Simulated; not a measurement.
# GeGa, PBE: a self-consistent calculation at fixed positions

Program: an electronic-structure code (development build), plane waves with its own PAW datasets. The system is an isolated atom, molecule or cluster in a periodic box.

## Input

Lengths are in Å, energies in eV and positions fractional. Keys for the starting density, mixing and convergence are left out.

```yaml
crystal:
  lattice:
    - [10.721187, 0.0, 0.0]
    - [0.0, 9.28899, 0.0]
    - [0.0, 0.0, 9.109461]
  atoms:
    - { symbol: Ge, position: [0.590825321, 0.452245741, 0.480024708], spin: 2.0 }
    - { symbol: Ga, position: [0.409174679, 0.547754259, 0.519975292], spin: 2.0 }
kpoints:
  mp_grid: { grid: [1, 1, 1], shift: [0.0, 0.0, 0.0] }
magnetization:
  spin_polarized: true
scf:
  occupations: { method: gaussian, width: 0.1379 }
hamiltonian:
  pseudopotentials: { kind: paw }
  xc: pbe
basis:
  ecutwfc: 420
total_charge: -1
```

## Result

- Free energy: -8076.3185 eV per cell, -4038.1592 eV per atom (its zero depends on the PAW datasets)
- Energy extrapolated to zero smearing: -8076.2823 eV per cell
- Valence electrons: 28
- k-points at the start of the run: 1
- Spin: collinear
- Total spin moment of the cell: about 2.0 μB

Electrons near each atom are the smooth valence density's integral over a sphere (radii in Å: Ge 1.40, Ga 1.40). The spheres may overlap, only waves up to 11 Å⁻¹ are summed, and the values aren't ionic charges. The spin moments are the program's own, from other spheres that don't overlap.

| Atom | Electrons | Spin moment, μB |
|---|---|---|
| Ge 1 | 12.79 | 0.23 |
| Ga 2 | 11.93 | 0.12 |

Long-wave Fourier components of the smooth valence density, as its integral over the cell times exp(-iG·r), in electrons:

| h k l | d, Å | Re | Im |
|---|---|---|---|
| 1 0 0 | 10.721 | -22.4 | 0.58 |
| 0 1 0 | 9.289 | -25.1 | -0.30 |
| 0 0 1 | 9.110 | -26.0 | -0.13 |
| 1 1 0 | 7.021 | 24.2 | -0.25 |
| 1 -1 0 | 7.021 | 16.2 | -0.79 |
| 1 0 1 | 6.942 | 22.6 | -0.41 |
| 1 0 -1 | 6.942 | 19.3 | -0.64 |
| 0 1 1 | 6.504 | 22.5 | 0.38 |
| 0 1 -1 | 6.504 | 24.5 | 0.16 |
| 1 1 1 | 5.561 | -23.6 | 0.12 |
| 1 1 -1 | 5.561 | -22.0 | 0.33 |
| 1 -1 1 | 5.561 | -17.6 | 0.61 |
| 1 -1 -1 | 5.561 | -13.0 | 0.79 |
| 2 0 0 | 5.361 | 9.81 | -0.86 |

This state isn't known to be the ground state.
